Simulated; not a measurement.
# Sr2ZnN2, a composed functional: a self-consistent calculation at fixed positions

Program: an electronic-structure code (development build), plane waves with its own PAW datasets. The cell is strained, with displaced atoms. It was generated, and needn't be a real material.

## Input

Lengths are in Å, energies in eV and positions fractional. Keys for the starting density, mixing and convergence are left out.

```yaml
crystal:
  lattice:
    - [0.010843, 3.824059, -0.012034]
    - [3.815657, 0.010843, -0.00531]
    - [1.922154, 1.937631, -6.399487]
  atoms:
    - { symbol: Sr, position: [0.341887, 0.374845, 0.320997] }
    - { symbol: Sr, position: [0.679704, 0.687695, 0.651752] }
    - { symbol: Zn, position: [0.994963, 0.014544, 0.005517] }
    - { symbol: "N", position: [0.140681, 0.152995, 0.707732] }
    - { symbol: "N", position: [0.855929, 0.851252, 0.298358] }
kpoints:
  mp_grid: { grid: [3, 3, 2], shift: [0, 0, 0] }
magnetization:
  spin_polarized: false
scf:
  occupations: { method: cold, width: 0.0397 }
hamiltonian:
  pseudopotentials: { kind: paw }
  xc:
    exchange: hjs_pbesol
    correlation: pbesol
    exx: { coeff: 0.289, omega: 0.187 }
basis:
  ecutwfc: 420
```

## Result

The hybrid ran on the mesh above. Its free energy and density were then corrected to a 5×5×3 mesh, by adding the change that a PBEsol run showed between the two meshes.

- Free energy: -11080.4915 eV per cell, -2216.0983 eV per atom (its zero depends on the PAW datasets)
- Valence electrons: 42
- k-points at the start of the run: 10
- Spin: not polarised

Electrons near each atom are the smooth valence density's integral over a sphere (radii in Å: Sr 1.40, Zn 1.40, N 1.02). The spheres may overlap, only waves up to 11 Å⁻¹ are summed, and the values aren't ionic charges.

| Atom | Electrons |
|---|---|
| Sr 1 | 8.14 |
| Sr 2 | 8.20 |
| Zn 3 | 11.78 |
| N 4 | 4.75 |
| N 5 | 4.83 |

Long-wave Fourier components of the smooth valence density, as the integral over the cell of the density times exp(-iG·r), in electrons:

| h k l | d, Å | Re | Im |
|---|---|---|---|
| 0 0 1 | 6.391 | -0.11 | -0.98 |
| 1 0 1 | 3.670 | 8.21 | -0.20 |
| 0 1 1 | 3.659 | 9.31 | -0.81 |
| 1 0 0 | 3.657 | 8.85 | 0.76 |
| 0 1 0 | 3.653 | 7.82 | 0.36 |
| 0 0 2 | 3.195 | -2.76 | -1.17 |
| 1 0 2 | 2.855 | 10.6 | 0.77 |
| 0 1 2 | 2.846 | 10.6 | -1.21 |
| 0 1 -1 | 2.838 | 10.2 | -2.90 |
| 1 0 -1 | 2.837 | 10.6 | -0.96 |
| 1 1 1 | 2.709 | 22.3 | -2.32 |
| 1 -1 0 | 2.693 | 22.1 | 2.14 |
| 1 1 2 | 2.500 | 1.72 | -0.56 |
| 1 1 0 | 2.488 | 2.73 | 0.44 |

This state isn't known to be the ground state.
